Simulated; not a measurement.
# FeSc3C4, a composed functional: a self-consistent calculation at fixed positions

Program: an electronic-structure code (development build), plane waves with its own PAW datasets. The cell is strained, with displaced atoms. It was generated, and needn't be a real material.

## Input

Lengths are in Å, energies in eV and positions fractional. Keys for the starting density, mixing and convergence are left out.

```yaml
crystal:
  lattice:
    - [0.062184, 4.341343, 0.037698]
    - [3.206901, 0.04781, 0.029759]
    - [1.581118, 2.142544, -5.784851]
  atoms:
    - { symbol: Fe, position: [0.993636, 0.503051, 0.99632] }
    - { symbol: Sc, position: [0.515729, 0.016617, 0.994091] }
    - { symbol: Sc, position: [0.818236, 0.80553, 0.380693] }
    - { symbol: Sc, position: [0.189119, 0.185282, 0.624754] }
    - { symbol: C, position: [0.446299, 0.615071, 0.75025] }
    - { symbol: C, position: [0.805863, 0.610122, 0.74633] }
    - { symbol: C, position: [0.53556, 0.344191, 0.269681] }
    - { symbol: C, position: [0.200786, 0.389496, 0.245769] }
kpoints:
  mp_grid: { grid: [5, 6, 3], shift: [0.5, 0.0, 0.0] }
magnetization:
  spin_polarized: false
scf:
  occupations: { method: fermi_dirac }
  lower_state_search: "off"
hamiltonian:
  pseudopotentials: { kind: paw }
  xc:
    exchange: { pbe: { weight: 1.0, kappa: 0.845, mu: 0.208 } }
    correlation: { pbe: { weight: 1.0, beta: 0.0865 } }
basis:
  ecutwfc: 420
```

## Result

- Free energy: -11866.8550 eV per cell, -1483.3569 eV per atom (its zero depends on the PAW datasets)
- Energy extrapolated to zero smearing: -11866.7941 eV per cell
- Valence electrons: 65
- k-points at the start of the run: 46
- Spin: not polarised

Electrons near each atom are the smooth valence density's integral over a sphere (radii in Å: Fe 1.40, Sc 1.40, C 1.06). The spheres may overlap, only waves up to 11 Å⁻¹ are summed, and the values aren't ionic charges.

| Atom | Electrons |
|---|---|
| Fe 1 | 16.56 |
| Sc 2 | 10.30 |
| Sc 3 | 10.19 |
| Sc 4 | 10.27 |
| C 5 | 4.09 |
| C 6 | 4.14 |
| C 7 | 4.10 |
| C 8 | 4.12 |

Long-wave Fourier components of the smooth valence density, as its integral over the cell times exp(-iG·r), in electrons:

| h k l | d, Å | Re | Im |
|---|---|---|---|
| 0 0 1 | 5.817 | 10.0 | 0.95 |
| 1 0 0 | 4.089 | 7.80 | 0.80 |
| 1 0 1 | 4.043 | 7.27 | 1.07 |
| 0 1 0 | 3.105 | -7.26 | -0.77 |
| 0 1 1 | 3.076 | -6.67 | -0.75 |
| 1 0 -1 | 2.917 | -3.13 | 0.79 |
| 0 0 2 | 2.909 | 8.91 | 1.31 |
| 1 0 2 | 2.867 | -3.56 | 1.42 |
| 1 1 1 | 2.615 | -0.68 | 0.61 |
| 1 -1 0 | 2.543 | -1.83 | -1.36 |
| 0 1 -1 | 2.493 | -9.12 | -0.26 |
| 0 1 2 | 2.449 | -8.71 | -0.24 |
| 1 1 0 | 2.408 | -22.4 | 1.43 |
| 1 1 2 | 2.363 | -22.3 | 0.09 |

This state isn't known to be the ground state.
